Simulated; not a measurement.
# Al2Ir2, PBE +U: a self-consistent calculation at fixed positions

Program: an electronic-structure code (development build), plane waves with its own PAW datasets. The cell is a known structure type with other elements put in, then strained and with its atoms displaced. It was generated, and needn't be a real material.

## Input

Lengths are in Å, energies in eV and positions fractional. Keys for the starting density, mixing and convergence are left out.

```yaml
crystal:
  lattice:
    - [3.312335, -0.100209, -0.038278]
    - [-1.742951, 3.053239, 0.03469]
    - [-0.061294, 0.028753, 5.359194]
  atoms:
    - { symbol: Al, position: [0.660242, 0.325419, 0.986635] }
    - { symbol: Al, position: [0.366898, 0.670886, 0.502199] }
    - { symbol: Ir, position: [0.674971, 0.344213, 0.386931] }
    - { symbol: Ir, position: [0.337932, 0.662127, 0.899638] }
kpoints:
  mp_grid: { grid: [6, 6, 4], shift: [0.0, 0.0, 0.0] }
magnetization:
  spin_polarized: false
scf:
  occupations: { method: fermi_dirac }
  lower_state_search: "off"
hamiltonian:
  pseudopotentials: { kind: paw }
  xc: pbe
  hubbard:
    projectors: all-electron-ortho-atomic
    sites: [{ species: Ir, l: d, u_eff: 1.09 }]
basis:
  ecutwfc: 420
```

## Result

- Free energy: -24934.7141 eV per cell, -6233.6785 eV per atom (its zero depends on the PAW datasets)
- Energy extrapolated to zero smearing: -24934.6988 eV per cell
- Valence electrons: 40
- k-points at the start of the run: 76
- Spin: not polarised

Electrons near each atom are the smooth valence density's integral over a sphere (radii in Å: Al 1.40, Ir 1.40). The spheres may overlap, only waves up to 11 Å⁻¹ are summed, and the values aren't ionic charges.

| Atom | Electrons |
|---|---|
| Al 1 | 5.33 |
| Al 2 | 4.97 |
| Ir 3 | 16.89 |
| Ir 4 | 17.00 |

Eigenvalues of the Hubbard occupation matrices (for one spin):

- Ir 3 5d: 0.86 0.86 0.87 0.88 0.89
- Ir 4 5d: 0.87 0.87 0.87 0.89 0.90

Long-wave Fourier components of the smooth valence density, as its integral over the cell times exp(-iG·r), in electrons:

| h k l | d, Å | Re | Im |
|---|---|---|---|
| 0 0 1 | 5.358 | 0.70 | -0.71 |
| 0 1 0 | 2.999 | -11.5 | 0.22 |
| 1 -1 0 | 2.971 | -9.84 | 0.25 |
| 1 0 0 | 2.827 | -9.80 | 0.41 |
| 0 0 2 | 2.679 | 4.76 | 17.4 |
| 0 1 1 | 2.628 | -9.14 | 11.4 |
| 1 -1 -1 | 2.626 | 9.59 | 11.1 |
| 0 1 -1 | 2.606 | 9.04 | 10.4 |
| 1 -1 1 | 2.571 | -9.36 | 11.7 |
| 1 0 -1 | 2.515 | -9.60 | -10.8 |
| 1 0 1 | 2.485 | 8.20 | -10.9 |
| 1 -1 -2 | 2.015 | -1.21 | 6.15 |
| 0 1 2 | 2.007 | -1.36 | -5.38 |
| 0 1 -2 | 1.988 | -1.37 | 6.82 |

This state isn't known to be the ground state.
